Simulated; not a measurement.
# TbRu2Ge2, a composed functional: a self-consistent calculation at fixed positions

Program: an electronic-structure code (development build), plane waves with its own PAW datasets. The cell is a known structure type with other elements put in, at an estimated volume. It was generated, and needn't be a real material.

## Input

Lengths are in Å, energies in eV and positions fractional. Keys for the starting density, mixing and convergence are left out.

```yaml
crystal:
  lattice:
    - [0.0, 4.247303, 0.0]
    - [4.247303, 0.0, 0.0]
    - [2.123651, 2.123651, -4.951312]
  atoms:
    - { symbol: Tb, position: [0.0, 0.0, 0.0] }
    - { symbol: Ru, position: [0.75, 0.25, 0.5] }
    - { symbol: Ru, position: [0.25, 0.75, 0.5] }
    - { symbol: Ge, position: [0.375, 0.375, 0.25] }
    - { symbol: Ge, position: [0.625, 0.625, 0.75] }
kpoints:
  mp_grid: { grid: [5, 5, 4], shift: [0.0, 0.0, 0.0] }
magnetization:
  spin_polarized: false
scf:
  occupations: { method: fermi_dirac }
  lower_state_search: "off"
hamiltonian:
  pseudopotentials: { kind: paw }
  xc: { exchange: { b88: 0.64, rpbe: 0.36 }, correlation: lyp }
basis:
  ecutwfc: 420
```

## Result

- Free energy: -30341.5665 eV per cell, -6068.3133 eV per atom (its zero depends on the PAW datasets)
- Energy extrapolated to zero smearing: -30341.2224 eV per cell
- Valence electrons: 79
- k-points at the start of the run: 33
- Spin: not polarised

Electrons near each atom are the smooth valence density's integral over a sphere (radii in Å: Tb 1.40, Ru 1.40, Ge 1.40). The spheres may overlap, only waves up to 11 Å⁻¹ are summed, and the values aren't ionic charges.

| Atom | Electrons |
|---|---|
| Tb 1 | 16.83 |
| Ru 2 | 15.37 |
| Ru 3 | 15.37 |
| Ge 4 | 13.52 |
| Ge 5 | 13.52 |

Long-wave Fourier components of the smooth valence density, as its integral over the cell times exp(-iG·r), in electrons:

| h k l | d, Å | Re | Im |
|---|---|---|---|
| 0 0 1 | 4.951 | -11.1 | 0.00 |
| 0 1 0 | 3.903 | -1.80 | 0.00 |
| 0 1 1 | 3.903 | -1.80 | 0.00 |
| 1 0 0 | 3.903 | -1.80 | 0.00 |
| 1 0 1 | 3.903 | -1.80 | 0.00 |
| 1 1 1 | 3.003 | 11.6 | 0.00 |
| 1 -1 0 | 3.003 | 11.6 | 0.00 |
| 0 1 2 | 2.606 | 22.9 | 0.00 |
| 0 1 -1 | 2.606 | 22.9 | 0.00 |
| 1 0 2 | 2.606 | 22.9 | 0.00 |
| 1 0 -1 | 2.606 | 22.9 | 0.00 |
| 1 1 0 | 2.568 | 26.7 | 0.00 |
| 1 1 2 | 2.568 | 26.7 | 0.00 |
| 1 -1 1 | 2.568 | 26.7 | 0.00 |

A later search on this cell and these settings reached a state 13 meV per atom lower, so the state above isn't the ground state.
